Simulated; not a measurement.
# ErCu2Al3, r2SCAN: a self-consistent calculation at fixed positions

Program: an electronic-structure code (development build), plane waves with its own PAW datasets. The cell is a known structure type with other elements put in, then strained and with its atoms displaced. It was generated, and needn't be a real material.

## Input

Lengths are in Å, energies in eV and positions fractional. Keys for the starting density, mixing and convergence are left out.

```yaml
crystal:
  lattice:
    - [5.080709, -0.01416, 0.059428]
    - [-2.552617, 4.484921, 0.00129]
    - [0.046222, 0.027845, 3.948729]
  atoms:
    - { symbol: Er, position: [0.985219, 0.987472, 0.998035] }
    - { symbol: Cu, position: [0.336232, 0.672498, 0.006461] }
    - { symbol: Cu, position: [0.662147, 0.321431, 0.998172] }
    - { symbol: Al, position: [0.501614, 0.004412, 0.498831] }
    - { symbol: Al, position: [0.508826, 0.504261, 0.492152] }
    - { symbol: Al, position: [0.996985, 0.496126, 0.497721] }
kpoints:
  mp_grid: { grid: [4, 4, 5], shift: [0.0, 0.0, 0.0] }
magnetization:
  spin_polarized: false
scf:
  occupations: { method: fermi_dirac, width: 0.0264 }
  lower_state_search: standard
hamiltonian:
  pseudopotentials: { kind: paw }
  xc: r2scan
basis:
  ecutwfc: 500
```

## Result

- Free energy: -26982.4527 eV per cell, -4497.0754 eV per atom (its zero depends on the PAW datasets)
- Energy extrapolated to zero smearing: -26982.4195 eV per cell
- Valence electrons: 69
- k-points at the start of the run: 42
- Spin: not polarised

Electrons near each atom are the smooth valence density's integral over a sphere (radii in Å: Er 1.40, Cu 1.40, Al 1.40). The spheres may overlap, only waves up to 11 Å⁻¹ are summed, and the values aren't ionic charges.

| Atom | Electrons |
|---|---|
| Er 1 | 20.04 |
| Cu 2 | 18.96 |
| Cu 3 | 19.00 |
| Al 4 | 2.60 |
| Al 5 | 2.57 |
| Al 6 | 2.59 |

Long-wave Fourier components of the smooth valence density, as its integral over the cell times exp(-iG·r), in electrons:

| h k l | d, Å | Re | Im |
|---|---|---|---|
| 0 1 0 | 4.478 | 1.18 | 1.08 |
| 1 -1 0 | 4.429 | -1.34 | 0.43 |
| 1 0 0 | 4.407 | -1.15 | 1.70 |
| 0 0 1 | 3.948 | 45.6 | -0.36 |
| 0 1 1 | 2.982 | 2.48 | 1.31 |
| 1 0 1 | 2.981 | -0.88 | 1.64 |
| 1 -1 1 | 2.967 | 0.25 | 0.82 |
| 0 1 -1 | 2.941 | 1.07 | 0.47 |
| 1 -1 -1 | 2.928 | -1.11 | 0.06 |
| 1 0 -1 | 2.901 | 0.30 | 0.79 |
| 1 -2 0 | 2.580 | 39.6 | -1.74 |
| 1 1 0 | 2.567 | 39.4 | 2.84 |
| 2 -1 0 | 2.540 | 39.3 | 1.14 |
| 0 2 0 | 2.239 | -3.37 | 1.24 |

This state isn't known to be the ground state.
